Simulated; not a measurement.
# B2Sc4C4TiRu, PBE: a self-consistent calculation at fixed positions

Program: an electronic-structure code (development build), plane waves with its own PAW datasets. The cell is a stack of two films. It was generated, and needn't be a real material.

## Input

Lengths are in Å, energies in eV and positions fractional. Keys for the starting density, mixing and convergence are left out.

```yaml
crystal:
  lattice:
    - [3.2363, 0.002731, -0.001134]
    - [-0.002731, -3.236685, 0.000536]
    - [-0.005324, -0.002517, 15.23741]
  atoms:
    - { symbol: B, position: [0.855681, 0.293324, 0.20507] }
    - { symbol: B, position: [0.324317, 0.852957, 0.576993] }
    - { symbol: Sc, position: [0.295769, 0.737466, 0.298843] }
    - { symbol: Sc, position: [0.784778, 0.297819, 0.69818] }
    - { symbol: Sc, position: [0.305521, 0.805618, 0.075095] }
    - { symbol: Sc, position: [0.910859, 0.272713, 0.440095] }
    - { symbol: C, position: [0.813511, 0.230817, 0.089409] }
    - { symbol: C, position: [0.366757, 0.767565, 0.48355] }
    - { symbol: C, position: [0.75244, 0.284954, 0.312298] }
    - { symbol: C, position: [0.374923, 0.739372, 0.67803] }
    - { symbol: Ti, position: [0.642494, 0.712535, 0.861395] }
    - { symbol: Ru, position: [0.129772, 0.210282, 0.934959] }
kpoints:
  mp_grid: { grid: [6, 6, 2], shift: [0.0, 0.0, 0.0] }
magnetization:
  spin_polarized: false
scf:
  occupations: { method: fermi_dirac }
  lower_state_search: "off"
hamiltonian:
  pseudopotentials: { kind: paw }
  xc: pbe
basis:
  ecutwfc: 420
```

## Result

- Free energy: -18237.2712 eV per cell, -1519.7726 eV per atom (its zero depends on the PAW datasets)
- Energy extrapolated to zero smearing: -18237.1680 eV per cell
- Valence electrons: 94
- k-points at the start of the run: 40
- Spin: not polarised

Electrons near each atom are the smooth valence density's integral over a sphere (radii in Å: B 1.15, Sc 1.40, C 1.06, Ti 1.40, Ru 1.40). The spheres may overlap, only waves up to 11 Å⁻¹ are summed, and the values aren't ionic charges.

| Atom | Electrons |
|---|---|
| B 1 | 2.84 |
| B 2 | 3.31 |
| Sc 3 | 9.94 |
| Sc 4 | 9.92 |
| Sc 5 | 9.96 |
| Sc 6 | 9.98 |
| C 7 | 3.76 |
| C 8 | 3.98 |
| C 9 | 4.03 |
| C 10 | 3.95 |
| Ti 11 | 11.04 |
| Ru 12 | 15.23 |

Long-wave Fourier components of the smooth valence density, as its integral over the cell times exp(-iG·r), in electrons:

| h k l | d, Å | Re | Im |
|---|---|---|---|
| 0 0 1 | 15.237 | 9.28 | 2.28 |
| 0 0 2 | 7.619 | 4.88 | 13.5 |
| 0 0 3 | 5.079 | 8.77 | 1.09 |
| 0 0 4 | 3.809 | -5.92 | 8.02 |
| 0 1 0 | 3.237 | -0.08 | -2.66 |
| 1 0 0 | 3.236 | 2.84 | -3.18 |
| 0 1 1 | 3.166 | 7.71 | -0.35 |
| 1 0 -1 | 3.166 | 8.86 | -4.79 |
| 0 1 -1 | 3.166 | 0.93 | 2.54 |
| 1 0 1 | 3.165 | -8.06 | -8.75 |
| 0 0 5 | 3.047 | -29.4 | -11.6 |
| 1 0 -2 | 2.979 | 8.52 | -13.9 |
| 0 1 2 | 2.979 | 9.00 | -8.01 |
| 0 1 -2 | 2.979 | 3.11 | -3.36 |

This state isn't known to be the ground state.
